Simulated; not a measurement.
# Li3GdBi2, a composed functional: a self-consistent calculation at fixed positions

Program: an electronic-structure code (development build), plane waves with its own PAW datasets. The cell is strained, with displaced atoms. It was generated, and needn't be a real material.

## Input

Lengths are in Å, energies in eV and positions fractional. Keys for the starting density, mixing and convergence are left out.

```yaml
crystal:
  lattice:
    - [4.496643, 0.041161, 0.069635]
    - [-2.212675, 3.979438, 0.020028]
    - [0.11048, 0.100478, 7.267908]
  atoms:
    - { symbol: Li, position: [0.312218, 0.645583, 0.64681] }
    - { symbol: Li, position: [0.602683, 0.330359, 0.348546] }
    - { symbol: Li, position: [0.021121, 0.028801, 0.508078] }
    - { symbol: Gd, position: [0.992451, 0.021002, 0.029082], spin: 7.0 }
    - { symbol: Bi, position: [0.315354, 0.608923, 0.21191] }
    - { symbol: Bi, position: [0.646849, 0.286968, 0.785606] }
kpoints:
  mp_grid: { grid: [5, 5, 3], shift: [0, 0, 0] }
magnetization:
  spin_polarized: true
scf:
  occupations: { method: fermi_dirac }
hamiltonian:
  pseudopotentials: { kind: paw }
  xc: { exchange: pbesol, correlation: pbesol, exx: { coeff: 0.446 } }
basis:
  ecutwfc: 420
```

## Result

- Free energy: -34537.4173 eV per cell, -5756.2362 eV per atom (its zero depends on the PAW datasets)
- Energy extrapolated to zero smearing: -34537.4173 eV per cell
- Valence electrons: 57
- k-points at the start of the run: 38
- Spin: collinear
- Total spin moment of the cell: about 7.0 μB

Electrons near each atom are the smooth valence density's integral over a sphere (radii in Å: Li 1.40, Gd 1.40, Bi 1.40). The spheres may overlap, only waves up to 11 Å⁻¹ are summed, and the values aren't ionic charges. The spin moments are the program's own, from other spheres that don't overlap.

| Atom | Electrons | Spin moment, μB |
|---|---|---|
| Li 1 | 2.70 | -0.01 |
| Li 2 | 2.85 | -0.01 |
| Li 3 | 2.49 | 0.00 |
| Gd 4 | 15.72 | 7.04 |
| Bi 5 | 13.23 | -0.02 |
| Bi 6 | 13.10 | -0.03 |

Long-wave Fourier components of the smooth valence density, as its integral over the cell times exp(-iG·r), in electrons:

| h k l | d, Å | Re | Im |
|---|---|---|---|
| 0 0 1 | 7.263 | 16.0 | -2.71 |
| 0 1 0 | 3.998 | 1.90 | -5.80 |
| 1 0 0 | 3.948 | 1.86 | -1.60 |
| 1 -1 0 | 3.889 | 3.81 | 4.03 |
| 0 0 2 | 3.632 | -5.30 | -4.78 |
| 0 1 1 | 3.544 | 20.3 | 1.08 |
| 1 0 1 | 3.528 | -4.20 | -2.36 |
| 0 1 -1 | 3.463 | -2.92 | -4.39 |
| 1 -1 1 | 3.447 | 20.9 | -3.27 |
| 1 0 -1 | 3.412 | 21.2 | 3.92 |
| 1 -1 -1 | 3.410 | -4.65 | 8.31 |
| 1 0 2 | 2.728 | 9.68 | -3.83 |
| 0 1 2 | 2.725 | 24.7 | -0.62 |
| 1 -1 2 | 2.672 | 25.1 | -3.24 |

This state isn't known to be the ground state.
